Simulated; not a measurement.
# Ca4F8, a composed functional: a self-consistent calculation at fixed positions

Program: an electronic-structure code (development build), plane waves with its own PAW datasets. The cell is strained, with displaced atoms. It was generated, and needn't be a real material.

## Input

Lengths are in Å, energies in eV and positions fractional. Keys for the starting density, mixing and convergence are left out.

```yaml
crystal:
  lattice:
    - [-2.794934, 2.776087, 5.535849]
    - [2.777534, -2.708252, 5.493232]
    - [2.791423, 2.747358, 0.012609]
  atoms:
    - { symbol: Ca, position: [0.021952, 0.001648, 0.012249] }
    - { symbol: Ca, position: [0.01046, 0.523976, 0.498445] }
    - { symbol: Ca, position: [0.454646, 0.002125, 0.446761] }
    - { symbol: Ca, position: [0.500048, 0.521836, 0.029307] }
    - { symbol: F, position: [0.119664, 0.114859, 0.472863] }
    - { symbol: F, position: [0.121964, 0.669471, 0.005575] }
    - { symbol: F, position: [0.59856, 0.156682, 0.007742] }
    - { symbol: F, position: [0.65846, 0.638786, 0.537285] }
    - { symbol: F, position: [0.426186, 0.32992, 0.578621] }
    - { symbol: F, position: [0.34998, 0.879788, 0.006323] }
    - { symbol: F, position: [0.874109, 0.360908, 0.986138] }
    - { symbol: F, position: [0.90134, 0.848832, 0.510175] }
kpoints:
  mp_grid: { grid: [3, 3, 5], shift: [0.0, 0.5, 0.5] }
magnetization:
  spin_polarized: false
scf:
  occupations: { method: fermi_dirac }
  lower_state_search: "off"
hamiltonian:
  pseudopotentials: { kind: paw }
  xc: { exchange: { rpw86: 0.12, pbe: 0.88 }, correlation: pbe }
basis:
  ecutwfc: 420
```

## Result

- Free energy: -13772.3684 eV per cell, -1147.6974 eV per atom (its zero depends on the PAW datasets)
- Energy extrapolated to zero smearing: -13772.3684 eV per cell
- Valence electrons: 96
- k-points at the start of the run: 23
- Spin: not polarised

Electrons near each atom are the smooth valence density's integral over a sphere (radii in Å: Ca 1.40, F 0.96). The spheres may overlap, only waves up to 11 Å⁻¹ are summed, and the values aren't ionic charges.

| Atom | Electrons |
|---|---|
| Ca 1 | 8.75 |
| Ca 2 | 8.56 |
| Ca 3 | 8.64 |
| Ca 4 | 8.46 |
| F 5 | 6.76 |
| F 6 | 6.76 |
| F 7 | 6.71 |
| F 8 | 6.72 |
| F 9 | 6.72 |
| F 10 | 6.79 |
| F 11 | 6.72 |
| F 12 | 6.74 |

Long-wave Fourier components of the smooth valence density, as its integral over the cell times exp(-iG·r), in electrons:

| h k l | d, Å | Re | Im |
|---|---|---|---|
| 1 0 0 | 6.411 | 1.13 | -3.36 |
| 0 1 0 | 6.345 | 2.70 | 2.10 |
| 1 1 0 | 5.514 | 2.70 | -2.40 |
| 0 0 1 | 3.916 | 1.22 | -0.57 |
| 1 -1 0 | 3.909 | -0.48 | -13.7 |
| 0 1 1 | 3.358 | 0.80 | -5.74 |
| 1 0 -1 | 3.356 | 0.30 | -1.47 |
| 2 1 0 | 3.341 | 1.11 | -2.07 |
| 1 0 1 | 3.328 | -3.60 | -2.48 |
| 1 2 0 | 3.313 | 1.18 | -3.86 |
| 0 1 -1 | 3.308 | -1.27 | 3.54 |
| 2 0 0 | 3.205 | 26.2 | -0.11 |
| 1 1 1 | 3.203 | 24.0 | -1.40 |
| 1 1 -1 | 3.183 | 29.4 | -1.33 |

This state isn't known to be the ground state.
